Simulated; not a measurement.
# Br6PK2Cl, PBEsol: a self-consistent calculation at fixed positions

Program: an electronic-structure code (development build), plane waves with its own PAW datasets. The cell is a crystal's, with a point defect. It was generated, and needn't be a real material.

## Input

Lengths are in Å, energies in eV and positions fractional. Keys for the starting density, mixing and convergence are left out.

```yaml
crystal:
  lattice:
    - [0.221485, 5.444043, 5.529987]
    - [5.750177, 0.053167, 5.698305]
    - [5.498895, 5.361079, 0.304449]
  atoms:
    - { symbol: Br, position: [0.758372, 0.248253, 0.246415] }
    - { symbol: Br, position: [0.271982, 0.757825, 0.207353] }
    - { symbol: Br, position: [0.263972, 0.731845, 0.719516] }
    - { symbol: Br, position: [0.730848, 0.240884, 0.774735] }
    - { symbol: Br, position: [0.268726, 0.244819, 0.720653] }
    - { symbol: Br, position: [0.726751, 0.754663, 0.272256] }
    - { symbol: P, position: [0.01803, 0.996984, 0.993858] }
    - { symbol: K, position: [0.256458, 0.233064, 0.266685] }
    - { symbol: K, position: [0.745634, 0.751341, 0.745168] }
    - { symbol: Cl, position: [0.464247, 0.436454, 0.716468] }
kpoints:
  mp_grid: { grid: [3, 3, 3], shift: [0.0, 0.5, 0.5] }
magnetization:
  spin_polarized: false
scf:
  occupations: { method: gaussian, width: 0.0321 }
  lower_state_search: "off"
hamiltonian:
  pseudopotentials: { kind: paw }
  xc: pbesol
total_charge: 1
basis:
  ecutwfc: 420
```

## Result

- Free energy: -21257.7305 eV per cell, -2125.7730 eV per atom (its zero depends on the PAW datasets)
- Energy extrapolated to zero smearing: -21257.7291 eV per cell
- Valence electrons: 71
- k-points at the start of the run: 14
- Spin: not polarised

Electrons near each atom are the smooth valence density's integral over a sphere (radii in Å: Br 1.40, P 1.39, K 1.40, Cl 1.28). The spheres may overlap, only waves up to 11 Å⁻¹ are summed, and the values aren't ionic charges.

| Atom | Electrons |
|---|---|
| Br 1 | 5.90 |
| Br 2 | 5.93 |
| Br 3 | 6.22 |
| Br 4 | 6.42 |
| Br 5 | 5.96 |
| Br 6 | 5.93 |
| P 7 | 3.80 |
| K 8 | 7.76 |
| K 9 | 7.76 |
| Cl 10 | 6.69 |

Long-wave Fourier components of the smooth valence density, as its integral over the cell times exp(-iG·r), in electrons:

| h k l | d, Å | Re | Im |
|---|---|---|---|
| 1 1 1 | 6.509 | -0.13 | 3.46 |
| 0 1 0 | 6.424 | -0.31 | -2.14 |
| 1 0 0 | 6.174 | -5.57 | -1.59 |
| 0 0 1 | 6.047 | 1.09 | 5.39 |
| 0 1 1 | 5.498 | 2.94 | -5.37 |
| 1 1 0 | 5.446 | 3.77 | 1.94 |
| 1 0 1 | 5.375 | 2.40 | -4.33 |
| 1 2 1 | 4.047 | 10.8 | -2.18 |
| 2 1 1 | 3.875 | 10.0 | -3.17 |
| 1 -1 0 | 3.857 | 10.6 | -0.47 |
| 1 1 2 | 3.830 | 4.57 | -6.24 |
| 0 1 -1 | 3.777 | 5.62 | 5.50 |
| 1 0 -1 | 3.713 | 6.00 | 5.18 |
| 1 2 2 | 3.388 | 6.56 | 4.72 |

This state isn't known to be the ground state.
